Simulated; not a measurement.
# Tb2O4, r2SCAN +U: a self-consistent calculation at fixed positions

Program: an electronic-structure code (development build), plane waves with its own PAW datasets. The cell is a known structure type with other elements put in, at an estimated volume. It was generated, and needn't be a real material.

## Input

Lengths are in Å, energies in eV and positions fractional. Keys for the starting density, mixing and convergence are left out.

```yaml
crystal:
  lattice:
    - [2.59555394, 2.59555394, 0.0]
    - [-2.59555394, 2.59555394, 0.0]
    - [0.0, 0.0, 5.19110787]
  atoms:
    - { symbol: Tb, position: [0.0, 0.0, 0.0], spin: 7.0 }
    - { symbol: Tb, position: [0.5, 0.5, 0.5], spin: -7.0 }
    - { symbol: O, position: [0.5, 0.0, 0.25] }
    - { symbol: O, position: [0.0, 0.5, 0.75] }
    - { symbol: O, position: [0.5, 0.0, 0.75] }
    - { symbol: O, position: [0.0, 0.5, 0.25] }
kpoints:
  mp_grid: { grid: [5, 5, 4], shift: [0.5, 0.5, 0.5] }
magnetization:
  spin_polarized: true
scf:
  occupations: { method: fermi_dirac }
hamiltonian:
  pseudopotentials: { kind: paw }
  xc: r2scan
  hubbard:
    projectors: all-electron-ortho-atomic
    sites: [{ species: Tb, l: f, u_eff: 5.5 }]
basis:
  ecutwfc: 500
```

## Result

- Free energy: -22195.1851 eV per cell, -3699.1975 eV per atom (its zero depends on the PAW datasets)
- Energy extrapolated to zero smearing: -22195.1828 eV per cell
- Valence electrons: 62
- k-points at the start of the run: 12
- Spin: collinear
- Total spin moment of the cell: about 0.0 μB

Electrons near each atom are the smooth valence density's integral over a sphere (radii in Å: Tb 1.40, O 0.95). The spheres may overlap, only waves up to 11 Å⁻¹ are summed, and the values aren't ionic charges. The spin moments are the program's own, from other spheres that don't overlap.

| Atom | Electrons | Spin moment, μB |
|---|---|---|
| Tb 1 | 16.81 | 6.61 |
| Tb 2 | 16.81 | -6.61 |
| O 3 | 5.81 | 0.00 |
| O 4 | 5.81 | 0.00 |
| O 5 | 5.81 | 0.00 |
| O 6 | 5.81 | 0.00 |

Long-wave Fourier components of the smooth valence density, as its integral over the cell times exp(-iG·r), in electrons:

| h k l | d, Å | Re | Im |
|---|---|---|---|
| 0 1 1 | 2.997 | 22.6 | 0.00 |
| 0 1 -1 | 2.997 | 22.6 | 0.00 |
| 1 0 1 | 2.997 | 22.6 | 0.00 |
| 1 0 -1 | 2.997 | 22.6 | 0.00 |
| 1 1 0 | 2.596 | 3.42 | 0.00 |
| 1 -1 0 | 2.596 | 3.42 | 0.00 |
| 0 0 2 | 2.596 | 3.42 | 0.00 |
| 0 2 0 | 1.835 | 23.8 | 0.00 |
| 2 0 0 | 1.835 | 23.8 | 0.00 |
| 1 1 2 | 1.835 | 23.8 | 0.00 |
| 1 1 -2 | 1.835 | 23.8 | 0.00 |
| 1 -1 2 | 1.835 | 23.8 | 0.00 |
| 1 -1 -2 | 1.835 | 23.8 | 0.00 |
| 1 2 1 | 1.565 | 9.69 | 0.00 |

This state isn't known to be the ground state. An open f shell has many self-consistent states, and a run often ends in a higher one.
